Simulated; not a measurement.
# Bi8S4, PBE: a self-consistent calculation at fixed positions

Program: an electronic-structure code (development build), plane waves with its own PAW datasets. The cell is a known structure type with other elements put in, then strained and with its atoms displaced. It was generated, and needn't be a real material.

## Input

Lengths are in Å, energies in eV and positions fractional. Keys for the starting density, mixing and convergence are left out.

```yaml
crystal:
  lattice:
    - [8.032758, 0.034735, -0.011039]
    - [0.042011, 9.704497, 0.173409]
    - [-0.00552, 0.071688, 3.996551]
  atoms:
    - { symbol: Bi, position: [0.158264, 0.104877, 0.210802] }
    - { symbol: Bi, position: [0.822585, 0.851418, 0.75935] }
    - { symbol: Bi, position: [0.628709, 0.37171, 0.320409] }
    - { symbol: Bi, position: [0.379326, 0.610976, 0.798117] }
    - { symbol: S, position: [0.805667, 0.004348, 0.148776] }
    - { symbol: S, position: [0.160469, 0.958933, 0.719782] }
    - { symbol: S, position: [0.301369, 0.449194, 0.249289] }
    - { symbol: S, position: [0.673636, 0.549436, 0.775093] }
    - { symbol: Bi, position: [0.489408, 0.782579, 0.277477] }
    - { symbol: Bi, position: [0.541574, 0.202293, 0.813634] }
    - { symbol: Bi, position: [0.988499, 0.693163, 0.21609] }
    - { symbol: Bi, position: [0.023716, 0.328457, 0.787331] }
kpoints:
  mp_grid: { grid: [3, 2, 5], shift: [0.0, 0.0, 0.0] }
magnetization:
  spin_polarized: false
scf:
  occupations: { method: fermi_dirac }
  lower_state_search: "off"
hamiltonian:
  pseudopotentials: { kind: paw }
  xc: pbe
basis:
  ecutwfc: 420
```

## Result

- Free energy: -102771.4897 eV per cell, -8564.2908 eV per atom (its zero depends on the PAW datasets)
- Energy extrapolated to zero smearing: -102771.3455 eV per cell
- Valence electrons: 144
- k-points at the start of the run: 16
- Spin: not polarised

Electrons near each atom are the smooth valence density's integral over a sphere (radii in Å: Bi 1.40, S 1.32). The spheres may overlap, only waves up to 11 Å⁻¹ are summed, and the values aren't ionic charges.

| Atom | Electrons |
|---|---|
| Bi 1 | 12.92 |
| Bi 2 | 13.16 |
| Bi 3 | 13.05 |
| Bi 4 | 13.12 |
| S 5 | 5.53 |
| S 6 | 5.43 |
| S 7 | 5.36 |
| S 8 | 5.43 |
| Bi 9 | 12.94 |
| Bi 10 | 12.98 |
| Bi 11 | 12.86 |
| Bi 12 | 12.74 |

Long-wave Fourier components of the smooth valence density, as its integral over the cell times exp(-iG·r), in electrons:

| h k l | d, Å | Re | Im |
|---|---|---|---|
| 0 1 0 | 9.700 | -5.16 | 3.89 |
| 1 0 0 | 8.033 | -4.98 | 3.03 |
| 1 1 0 | 6.213 | 9.54 | 2.15 |
| 1 -1 0 | 6.160 | 16.7 | -0.27 |
| 0 2 0 | 4.850 | -18.4 | 2.15 |
| 1 2 0 | 4.168 | -18.2 | -3.37 |
| 1 -2 0 | 4.136 | 26.2 | -10.8 |
| 2 0 0 | 4.016 | 18.6 | -8.28 |
| 0 0 1 | 3.995 | 10.6 | 0.74 |
| 0 1 1 | 3.741 | 8.87 | -4.08 |
| 2 1 0 | 3.722 | -41.2 | -3.03 |
| 2 -1 0 | 3.699 | 22.1 | -3.85 |
| 0 1 -1 | 3.648 | -3.28 | 0.95 |
| 1 0 -1 | 3.581 | 9.80 | -2.08 |

This state isn't known to be the ground state.
